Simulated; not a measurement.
# V16H8, r2SCAN: a self-consistent calculation at fixed positions

Program: an electronic-structure code (development build), plane waves with its own PAW datasets. The cell is strained, with displaced atoms. It was generated, and needn't be a real material.

## Input

Lengths are in Å, energies in eV and positions fractional. Keys for the starting density, mixing and convergence are left out.

```yaml
crystal:
  lattice:
    - [2.11887, 4.511946, -0.132373]
    - [4.721961, -3.247922, -0.064697]
    - [1.110314, 0.11352, -8.672851]
  atoms:
    - { symbol: V, position: [0.960263, 0.983658, 0.0055] }
    - { symbol: V, position: [0.984889, 0.001618, 0.484299] }
    - { symbol: V, position: [0.008766, 0.47983, 0.992728] }
    - { symbol: V, position: [0.977349, 0.515437, 0.487114] }
    - { symbol: V, position: [0.498579, 0.748233, 0.979863] }
    - { symbol: V, position: [0.477091, 0.759665, 0.509104] }
    - { symbol: V, position: [0.516002, 0.220771, 0.011434] }
    - { symbol: V, position: [0.482235, 0.242039, 0.524313] }
    - { symbol: V, position: [0.237299, 0.375599, 0.275188] }
    - { symbol: V, position: [0.262568, 0.381426, 0.721437] }
    - { symbol: V, position: [0.289906, 0.903887, 0.250322] }
    - { symbol: V, position: [0.249136, 0.875319, 0.785284] }
    - { symbol: V, position: [0.719091, 0.122252, 0.251493] }
    - { symbol: V, position: [0.702985, 0.128407, 0.743951] }
    - { symbol: V, position: [0.707052, 0.660787, 0.228966] }
    - { symbol: V, position: [0.741402, 0.620179, 0.756313] }
    - { symbol: H, position: [0.395737, 0.55983, 0.388355] }
    - { symbol: H, position: [0.353658, 0.575755, 0.831616] }
    - { symbol: H, position: [0.377069, 0.047365, 0.388702] }
    - { symbol: H, position: [0.388431, 0.05141, 0.853866] }
    - { symbol: H, position: [0.874314, 0.335318, 0.383061] }
    - { symbol: H, position: [0.9017, 0.33085, 0.873664] }
    - { symbol: H, position: [0.87931, 0.841013, 0.384436] }
    - { symbol: H, position: [0.885752, 0.823437, 0.883076] }
kpoints:
  mp_grid: { grid: [4, 3, 2], shift: [0.5, 0.5, 0.0] }
magnetization:
  spin_polarized: false
scf:
  occupations: { method: fermi_dirac }
  lower_state_search: "off"
hamiltonian:
  pseudopotentials: { kind: paw }
  xc: r2scan
basis:
  ecutwfc: 500
```

## Result

- Free energy: -46796.2308 eV per cell, -1949.8430 eV per atom (its zero depends on the PAW datasets)
- Energy extrapolated to zero smearing: -46795.9523 eV per cell
- Valence electrons: 216
- k-points at the start of the run: 12
- Spin: not polarised

Electrons near each atom are the smooth valence density's integral over a sphere (radii in Å: V 1.40, H 0.66). The spheres may overlap, only waves up to 11 Å⁻¹ are summed, and the values aren't ionic charges.

| Atom | Electrons |
|---|---|
| V 1 | 12.60 |
| V 2 | 12.64 |
| V 3 | 12.48 |
| V 4 | 12.57 |
| V 5 | 12.65 |
| V 6 | 12.44 |
| V 7 | 12.34 |
| V 8 | 12.63 |
| V 9 | 12.44 |
| V 10 | 12.60 |
| V 11 | 12.63 |
| V 12 | 13.00 |
| V 13 | 12.59 |
| V 14 | 12.54 |
| V 15 | 12.32 |
| V 16 | 12.40 |
| H 17 | 0.79 |
| H 18 | 0.81 |
| H 19 | 0.82 |
| H 20 | 0.94 |
| H 21 | 0.81 |
| H 22 | 0.80 |
| H 23 | 0.85 |
| H 24 | 0.83 |

Long-wave Fourier components of the smooth valence density, as its integral over the cell times exp(-iG·r), in electrons:

| h k l | d, Å | Re | Im |
|---|---|---|---|
| 0 0 1 | 8.638 | -0.28 | 1.33 |
| 0 1 0 | 5.611 | 6.07 | 1.16 |
| 0 1 1 | 5.001 | 2.97 | -0.38 |
| 1 0 0 | 4.889 | -11.6 | 2.07 |
| 1 0 1 | 4.475 | 0.79 | 3.35 |
| 0 1 -1 | 4.457 | 4.16 | 9.93 |
| 0 0 2 | 4.319 | 1.13 | 8.34 |
| 1 0 -1 | 4.065 | -1.04 | 7.78 |
| 1 -1 0 | 4.052 | -5.30 | 3.51 |
| 1 -1 1 | 3.671 | 1.62 | -2.19 |
| 1 -1 -1 | 3.666 | -8.45 | 2.53 |
| 0 1 2 | 3.651 | -7.31 | 3.24 |
| 1 0 2 | 3.433 | 15.6 | 9.81 |
| 1 1 0 | 3.404 | -7.46 | 2.68 |

This state isn't known to be the ground state.
